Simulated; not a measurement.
# BrYO4Sb2, a composed functional: a self-consistent calculation at fixed positions

Program: an electronic-structure code (development build), plane waves with its own PAW datasets. The cell is a known structure type with other elements put in, then strained and with its atoms displaced. It was generated, and needn't be a real material.

## Input

Lengths are in Å, energies in eV and positions fractional. Keys for the starting density, mixing and convergence are left out.

```yaml
crystal:
  lattice:
    - [3.785696, 0.021974, 0.096438]
    - [0.021974, 4.005497, -0.031409]
    - [0.22798, -0.074251, 8.895797]
  atoms:
    - { symbol: Br, position: [0.996775, 0.99538, 0.496642] }
    - { symbol: "Y", position: [0.009144, 0.001148, 0.997598] }
    - { symbol: O, position: [0.505454, 0.01024, 0.847254] }
    - { symbol: O, position: [0.002064, 0.506095, 0.851517] }
    - { symbol: O, position: [0.490767, 0.995856, 0.149265] }
    - { symbol: O, position: [0.007403, 0.500658, 0.147822] }
    - { symbol: Sb, position: [0.507193, 0.500956, 0.727147] }
    - { symbol: Sb, position: [0.496328, 0.495288, 0.266887] }
kpoints:
  mp_grid: { grid: [5, 5, 2], shift: [0.5, 0.5, 0.5] }
magnetization:
  spin_polarized: false
scf:
  occupations: { method: fermi_dirac }
  lower_state_search: "off"
hamiltonian:
  pseudopotentials: { kind: paw }
  xc: { exchange: r2scan, correlation: pbe }
basis:
  ecutwfc: 500
```

## Result

- Free energy: -21930.1103 eV per cell, -2741.2638 eV per atom (its zero depends on the PAW datasets)
- Energy extrapolated to zero smearing: -21930.1103 eV per cell
- Valence electrons: 72
- k-points at the start of the run: 25
- Spin: not polarised

Electrons near each atom are the smooth valence density's integral over a sphere (radii in Å: Br 1.40, Y 1.40, O 0.95, Sb 1.40). The spheres may overlap, only waves up to 11 Å⁻¹ are summed, and the values aren't ionic charges.

| Atom | Electrons |
|---|---|
| Br 1 | 6.10 |
| Y 2 | 8.92 |
| O 3 | 5.73 |
| O 4 | 5.74 |
| O 5 | 5.74 |
| O 6 | 5.75 |
| Sb 7 | 12.81 |
| Sb 8 | 12.84 |

Long-wave Fourier components of the smooth valence density, as its integral over the cell times exp(-iG·r), in electrons:

| h k l | d, Å | Re | Im |
|---|---|---|---|
| 0 0 1 | 8.886 | 13.7 | 0.03 |
| 0 0 2 | 4.443 | -15.9 | -0.47 |
| 0 1 0 | 4.005 | -9.85 | -0.15 |
| 1 0 0 | 3.782 | -9.81 | -0.49 |
| 0 1 -1 | 3.674 | 5.15 | -0.24 |
| 0 1 1 | 3.629 | 4.89 | -0.01 |
| 1 0 1 | 3.546 | 4.05 | -0.71 |
| 1 0 -1 | 3.417 | 6.31 | -0.73 |
| 0 1 -2 | 3.000 | 24.4 | -0.60 |
| 0 0 3 | 2.962 | -8.28 | 0.09 |
| 1 0 2 | 2.955 | 24.6 | 0.62 |
| 0 1 2 | 2.950 | 24.6 | 1.08 |
| 1 0 -2 | 2.810 | 24.1 | -1.19 |
| 1 1 0 | 2.766 | 6.35 | 0.32 |

This state isn't known to be the ground state.
